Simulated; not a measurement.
# Co3As3Re3, PBE: a self-consistent calculation at fixed positions

Program: an electronic-structure code (development build), plane waves with its own PAW datasets. The cell is a known structure type with other elements put in, at an estimated volume. It was generated, and needn't be a real material.

## Input

Lengths are in Å, energies in eV and positions fractional. Keys for the starting density, mixing and convergence are left out.

```yaml
crystal:
  lattice:
    - [6.220047, 0.0, 0.0]
    - [-3.110024, 5.386722, 0.0]
    - [0.0, 0.0, 3.519695]
  atoms:
    - { symbol: Co, position: [0.2557, 0.0, 0.0] }
    - { symbol: Co, position: [0.7443, 0.7443, 0.0] }
    - { symbol: Co, position: [0.0, 0.2557, 0.0] }
    - { symbol: As, position: [0.3333, 0.6667, 0.0] }
    - { symbol: As, position: [0.6667, 0.3333, 0.0] }
    - { symbol: As, position: [0.0, 0.0, 0.5] }
    - { symbol: Re, position: [0.59, 0.0, 0.5] }
    - { symbol: Re, position: [0.41, 0.41, 0.5] }
    - { symbol: Re, position: [0.0, 0.59, 0.5] }
kpoints:
  mp_grid: { grid: [4, 4, 5], shift: [0.0, 0.0, 0.5] }
magnetization:
  spin_polarized: false
scf:
  occupations: { method: fermi_dirac, width: 0.0428 }
  lower_state_search: "off"
hamiltonian:
  pseudopotentials: { kind: paw }
  xc: pbe
basis:
  ecutwfc: 420
```

## Result

- Free energy: -62548.6661 eV per cell, -6949.8518 eV per atom (its zero depends on the PAW datasets)
- Energy extrapolated to zero smearing: -62548.6341 eV per cell
- Valence electrons: 141
- k-points at the start of the run: 21
- Spin: not polarised

Electrons near each atom are the smooth valence density's integral over a sphere (radii in Å: Co 1.39, As 1.40, Re 1.40). The spheres may overlap, only waves up to 11 Å⁻¹ are summed, and the values aren't ionic charges.

| Atom | Electrons |
|---|---|
| Co 1 | 17.23 |
| Co 2 | 17.23 |
| Co 3 | 17.23 |
| As 4 | 14.86 |
| As 5 | 14.86 |
| As 6 | 14.86 |
| Re 7 | 13.72 |
| Re 8 | 13.72 |
| Re 9 | 13.72 |

Long-wave Fourier components of the smooth valence density, as its integral over the cell times exp(-iG·r), in electrons:

| h k l | d, Å | Re | Im |
|---|---|---|---|
| 0 1 0 | 5.387 | 5.85 | 0.00 |
| 1 0 0 | 5.387 | 5.85 | 0.00 |
| 1 -1 0 | 5.387 | 5.83 | 0.00 |
| 0 0 1 | 3.520 | 23.1 | 0.00 |
| 1 1 0 | 3.110 | 6.12 | -9.78 |
| 1 -2 0 | 3.110 | 6.12 | -9.78 |
| 2 -1 0 | 3.110 | 6.12 | 9.78 |
| 0 1 1 | 2.946 | -2.68 | 0.00 |
| 0 1 -1 | 2.946 | -2.68 | 0.00 |
| 1 0 1 | 2.946 | -2.68 | 0.00 |
| 1 0 -1 | 2.946 | -2.68 | 0.00 |
| 1 -1 1 | 2.946 | -2.69 | 0.00 |
| 1 -1 -1 | 2.946 | -2.69 | 0.00 |
| 0 2 0 | 2.693 | 1.56 | 0.00 |

This state isn't known to be the ground state.
